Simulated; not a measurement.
# TeSm2Cl6, a composed functional: a self-consistent calculation at fixed positions

Program: an electronic-structure code (development build), plane waves with its own PAW datasets. The cell is a known structure type with other elements put in, at an estimated volume. It was generated, and needn't be a real material.

## Input

Lengths are in Å, energies in eV and positions fractional. Keys for the starting density, mixing and convergence are left out.

```yaml
crystal:
  lattice:
    - [0.0, 7.10856737, 0.0]
    - [7.10856737, 0.0, 0.0]
    - [3.55428318, 3.55428318, -5.02655955]
  atoms:
    - { symbol: Te, position: [0.0, 0.0, 0.0] }
    - { symbol: Sm, position: [0.25, 0.75, 0.5] }
    - { symbol: Sm, position: [0.75, 0.25, 0.5] }
    - { symbol: Cl, position: [0.25, 0.25, 0.5] }
    - { symbol: Cl, position: [0.75, 0.75, 0.5] }
    - { symbol: Cl, position: [0.251, 0.251, 0.0] }
    - { symbol: Cl, position: [0.251, 0.749, 0.0] }
    - { symbol: Cl, position: [0.749, 0.749, 0.0] }
    - { symbol: Cl, position: [0.749, 0.251, 0.0] }
kpoints:
  mp_grid: { grid: [3, 3, 4], shift: [0.0, 0.0, 0.5] }
magnetization:
  spin_polarized: false
scf:
  occupations: { method: fermi_dirac, width: 0.1418 }
  lower_state_search: "off"
hamiltonian:
  pseudopotentials: { kind: paw }
  xc: { exchange: { pbe: 0.57, rpbe: 0.43 }, correlation: lda }
basis:
  ecutwfc: 420
```

## Result

- Free energy: -30279.4074 eV per cell, -3364.3786 eV per atom (its zero depends on the PAW datasets)
- Energy extrapolated to zero smearing: -30278.3614 eV per cell
- Valence electrons: 90
- k-points at the start of the run: 12
- Spin: not polarised

Electrons near each atom are the smooth valence density's integral over a sphere (radii in Å: Te 1.40, Sm 1.40, Cl 1.28). The spheres may overlap, only waves up to 11 Å⁻¹ are summed, and the values aren't ionic charges.

| Atom | Electrons |
|---|---|
| Te 1 | 14.17 |
| Sm 2 | 13.67 |
| Sm 3 | 13.67 |
| Cl 4 | 6.27 |
| Cl 5 | 6.27 |
| Cl 6 | 6.27 |
| Cl 7 | 6.27 |
| Cl 8 | 6.27 |
| Cl 9 | 6.27 |

Long-wave Fourier components of the smooth valence density, as its integral over the cell times exp(-iG·r), in electrons:

| h k l | d, Å | Re | Im |
|---|---|---|---|
| 0 1 0 | 5.804 | 13.2 | 0.00 |
| 0 1 1 | 5.804 | 13.2 | 0.00 |
| 1 0 0 | 5.804 | 13.2 | 0.00 |
| 1 0 1 | 5.804 | 13.2 | 0.00 |
| 0 0 1 | 5.027 | -0.52 | 0.00 |
| 1 1 1 | 5.027 | -0.54 | 0.00 |
| 1 -1 0 | 5.027 | -0.54 | 0.00 |
| 1 1 2 | 3.554 | 22.2 | 0.00 |
| 1 1 0 | 3.554 | 22.2 | 0.00 |
| 1 -1 1 | 3.554 | 22.2 | 0.00 |
| 1 -1 -1 | 3.554 | 22.2 | 0.00 |
| 0 2 1 | 3.554 | 22.2 | 0.00 |
| 2 0 1 | 3.554 | 22.2 | 0.00 |
| 0 1 2 | 3.031 | 9.32 | 0.00 |

A later search on this cell and these settings reached a state 3.3 meV per atom lower, so the state above isn't the ground state.
